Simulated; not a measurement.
# Ba2Ti2O6, r2SCAN: a self-consistent calculation at fixed positions

Program: an electronic-structure code (development build), plane waves with its own PAW datasets. The cell matches entry 9016638 of the Crystallography Open Database, at 1.038 times its volume per atom.

## Input

Lengths are in Å, energies in eV and positions fractional. Keys for the starting density, mixing and convergence are left out.

```yaml
crystal:
  lattice:
    - [-8.07392787, 0.0, 0.0]
    - [0.0, -2.87282114, 2.88041437]
    - [0.0, 2.87282114, 2.88041437]
  atoms:
    - { symbol: Ba, position: [0.0, 0.0, 0.0] }
    - { symbol: Ba, position: [0.5, 0.0, 0.0] }
    - { symbol: Ti, position: [0.25, 0.5169, 0.5169] }
    - { symbol: Ti, position: [0.75, 0.5169, 0.5169] }
    - { symbol: O, position: [0.0, 0.401, 0.401] }
    - { symbol: O, position: [0.5, 0.401, 0.401] }
    - { symbol: O, position: [0.25, 0.9926, 0.5046] }
    - { symbol: O, position: [0.75, 0.9926, 0.5046] }
    - { symbol: O, position: [0.25, 0.5046, 0.9926] }
    - { symbol: O, position: [0.75, 0.5046, 0.9926] }
kpoints:
  mp_grid: { grid: [3, 5, 5], shift: [0.0, 0.5, 0.5] }
magnetization:
  spin_polarized: true
scf:
  occupations: { method: fermi_dirac }
hamiltonian:
  pseudopotentials: { kind: paw }
  xc: r2scan
basis:
  ecutwfc: 500
```

## Result

- Free energy: -20365.4156 eV per cell, -2036.5416 eV per atom (its zero depends on the PAW datasets)
- Energy extrapolated to zero smearing: -20365.4156 eV per cell
- Valence electrons: 80
- k-points at the start of the run: 18
- Spin: collinear, with every site's spin moment under 0.01 μB

Electrons near each atom are the smooth valence density's integral over a sphere (radii in Å: Ba 1.40, Ti 1.40, O 0.95). The spheres may overlap, only waves up to 11 Å⁻¹ are summed, and the values aren't ionic charges.

| Atom | Electrons |
|---|---|
| Ba 1 | 7.48 |
| Ba 2 | 7.48 |
| Ti 3 | 11.34 |
| Ti 4 | 11.34 |
| O 5 | 5.70 |
| O 6 | 5.70 |
| O 7 | 5.71 |
| O 8 | 5.71 |
| O 9 | 5.71 |
| O 10 | 5.71 |

Long-wave Fourier components of the smooth valence density, as its integral over the cell times exp(-iG·r), in electrons:

| h k l | d, Å | Re | Im |
|---|---|---|---|
| 0 0 1 | 4.068 | -14.9 | -3.45 |
| 0 1 0 | 4.068 | -14.9 | -3.45 |
| 2 0 0 | 4.037 | -17.0 | 0.00 |
| 0 1 1 | 2.880 | 4.99 | 5.17 |
| 0 1 -1 | 2.873 | 11.3 | 0.00 |
| 2 0 1 | 2.865 | 12.8 | -7.31 |
| 2 0 -1 | 2.865 | 12.8 | 7.31 |
| 2 1 0 | 2.865 | 12.8 | -7.31 |
| 2 -1 0 | 2.865 | 12.8 | 7.31 |
| 2 1 1 | 2.345 | 9.77 | 9.85 |
| 2 -1 -1 | 2.345 | 9.77 | -9.85 |
| 2 1 -1 | 2.341 | 14.4 | 0.00 |
| 2 -1 1 | 2.341 | 14.4 | 0.00 |
| 0 0 2 | 2.034 | 26.0 | 4.16 |

This state isn't known to be the ground state.
